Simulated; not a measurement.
# Ni2S2, PBE with spin-orbit coupling: a self-consistent calculation at fixed positions

Program: an electronic-structure code (development build), plane waves with its own PAW datasets. The cell is a known structure type with other elements put in, then strained and with its atoms displaced. It was generated, and needn't be a real material.

## Input

Lengths are in Å, energies in eV and positions fractional. Keys for the starting density, mixing and convergence are left out.

```yaml
crystal:
  lattice:
    - [1.861779, 3.198341, 0.000713]
    - [-1.854521, 3.194151, 0.003092]
    - [-0.003893, 0.003595, 6.042242]
  atoms:
    - { symbol: Ni, position: [0.3695, 0.299143, 0.010375], spin: 2, spin_axis: [-0.00064, 0.00059, 1.0] }
    - { symbol: Ni, position: [0.634969, 0.704382, 0.500321], spin: 2, spin_axis: [-0.00064, 0.00059, 1.0] }
    - { symbol: S, position: [0.313263, 0.347758, 0.382063] }
    - { symbol: S, position: [0.727759, 0.657381, 0.865992] }
kpoints:
  mp_grid: { grid: [6, 6, 3], shift: [0.0, 0.5, 0.5] }
magnetization:
  noncollinear: true
  spin_orbit: true
scf:
  occupations: { method: cold, width: 0.0287 }
hamiltonian:
  pseudopotentials: { kind: paw_fr }
  xc: pbe
basis:
  ecutwfc: 420
```

## Result

- Free energy: -13485.1404 eV per cell, -3371.2851 eV per atom (its zero depends on the PAW datasets)
- Energy extrapolated to zero smearing: -13485.1404 eV per cell
- Valence electrons: 48
- k-points at the start of the run: 108
- Spin: spinor wavefunctions
- Total spin moment of the cell: about (-0.3, 0.5, 0.3) μB

Electrons near each atom are the smooth valence density's integral over a sphere (radii in Å: Ni 1.38, S 1.32). The spheres may overlap, only waves up to 11 Å⁻¹ are summed, and the values aren't ionic charges. The spin moments are the program's own, under a smooth weight round each atom that overlaps its neighbours', so an atom can show some of a neighbour's spin and they needn't add up to the total.

| Atom | Electrons | Spin moment (x, y, z), μB |
|---|---|---|
| Ni 1 | 17.68 | -0.12, 0.23, 0.12 |
| Ni 2 | 17.82 | -0.10, 0.16, 0.08 |
| S 3 | 5.46 | -0.02, 0.04, 0.02 |
| S 4 | 5.40 | -0.03, 0.06, 0.03 |

Long-wave Fourier components of the smooth valence density, as its integral over the cell times exp(-iG·r), in electrons:

| h k l | d, Å | Re | Im |
|---|---|---|---|
| 0 0 1 | 6.042 | -0.39 | -0.70 |
| 1 0 0 | 3.216 | -20.3 | 0.45 |
| 0 1 0 | 3.210 | -11.4 | 0.14 |
| 1 1 0 | 3.196 | -17.9 | 0.90 |
| 0 0 2 | 3.021 | 27.0 | 3.36 |
| 1 0 -1 | 2.840 | 4.03 | -17.3 |
| 1 0 1 | 2.838 | -3.62 | -15.5 |
| 0 1 1 | 2.837 | -3.71 | -22.3 |
| 0 1 -1 | 2.833 | 3.43 | -22.7 |
| 1 1 1 | 2.827 | 3.55 | 20.1 |
| 1 1 -1 | 2.824 | -2.89 | 20.2 |
| 1 0 -2 | 2.203 | -14.0 | -0.37 |
| 0 1 2 | 2.202 | -7.92 | -0.88 |
| 1 0 2 | 2.201 | -16.2 | 0.46 |

This state isn't known to be the ground state.
